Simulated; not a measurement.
# ZnF7Pd2, r2SCAN: a self-consistent calculation at fixed positions

Program: an electronic-structure code (development build), plane waves with its own PAW datasets. The system is an isolated atom, molecule or cluster in a periodic box.

## Input

Lengths are in Å, energies in eV and positions fractional. Keys for the starting density, mixing and convergence are left out.

```yaml
crystal:
  lattice:
    - [11.498387, 0.0, 0.0]
    - [0.0, 12.60217, 0.0]
    - [0.0, 0.0, 14.951643]
  atoms:
    - { symbol: Zn, position: [0.610015069, 0.392181861, 0.6497508] }
    - { symbol: F, position: [0.497396068, 0.450043533, 0.543089859] }
    - { symbol: Pd, position: [0.500519425, 0.450668741, 0.415725788] }
    - { symbol: F, position: [0.385175308, 0.346198176, 0.401551013] }
    - { symbol: F, position: [0.620568696, 0.354431051, 0.405443908] }
    - { symbol: F, position: [0.617524397, 0.556949214, 0.428347175] }
    - { symbol: F, position: [0.379431304, 0.555590317, 0.424648814] }
    - { symbol: F, position: [0.505594832, 0.466516754, 0.291797246] }
    - { symbol: F, position: [0.587570309, 0.54730178, 0.699629004] }
    - { symbol: Pd, position: [0.459426462, 0.653801824, 0.708202754] }
kpoints:
  mp_grid: { grid: [1, 1, 1], shift: [0.0, 0.0, 0.0] }
magnetization:
  spin_polarized: false
scf:
  occupations: { method: fermi_dirac }
  lower_state_search: "off"
hamiltonian:
  pseudopotentials: { kind: paw }
  xc: r2scan
basis:
  ecutwfc: 500
```

## Result

- Free energy: -22952.2926 eV per cell, -2295.2293 eV per atom (its zero depends on the PAW datasets)
- Energy extrapolated to zero smearing: -22952.1117 eV per cell
- Valence electrons: 97
- k-points at the start of the run: 1
- Spin: not polarised

Electrons near each atom are the smooth valence density's integral over a sphere (radii in Å: Zn 1.40, F 0.96, Pd 1.40). The spheres may overlap, only waves up to 11 Å⁻¹ are summed, and the values aren't ionic charges.

| Atom | Electrons |
|---|---|
| Zn 1 | 10.66 |
| F 2 | 6.72 |
| Pd 3 | 18.30 |
| F 4 | 6.66 |
| F 5 | 6.69 |
| F 6 | 6.66 |
| F 7 | 6.65 |
| F 8 | 6.66 |
| F 9 | 6.68 |
| Pd 10 | 16.92 |

Long-wave Fourier components of the smooth valence density, as its integral over the cell times exp(-iG·r), in electrons:

| h k l | d, Å | Re | Im |
|---|---|---|---|
| 0 0 1 | 14.952 | -61.3 | 4.36 |
| 0 1 0 | 12.602 | -76.8 | -6.18 |
| 1 0 0 | 11.498 | -82.9 | 6.81 |
| 0 1 1 | 9.636 | 32.6 | 12.4 |
| 0 1 -1 | 9.636 | 67.5 | 10.8 |
| 1 0 1 | 9.115 | 46.5 | -8.78 |
| 1 0 -1 | 9.115 | 56.4 | 0.14 |
| 1 1 0 | 8.494 | 72.7 | -3.29 |
| 1 -1 0 | 8.494 | 59.3 | -10.5 |
| 0 0 2 | 7.476 | -2.01 | 15.4 |
| 1 1 1 | 7.386 | -24.0 | -0.70 |
| 1 1 -1 | 7.386 | -67.0 | -10.4 |
| 1 -1 1 | 7.386 | -50.7 | 6.77 |
| 1 -1 -1 | 7.386 | -28.1 | 19.6 |

This state isn't known to be the ground state.
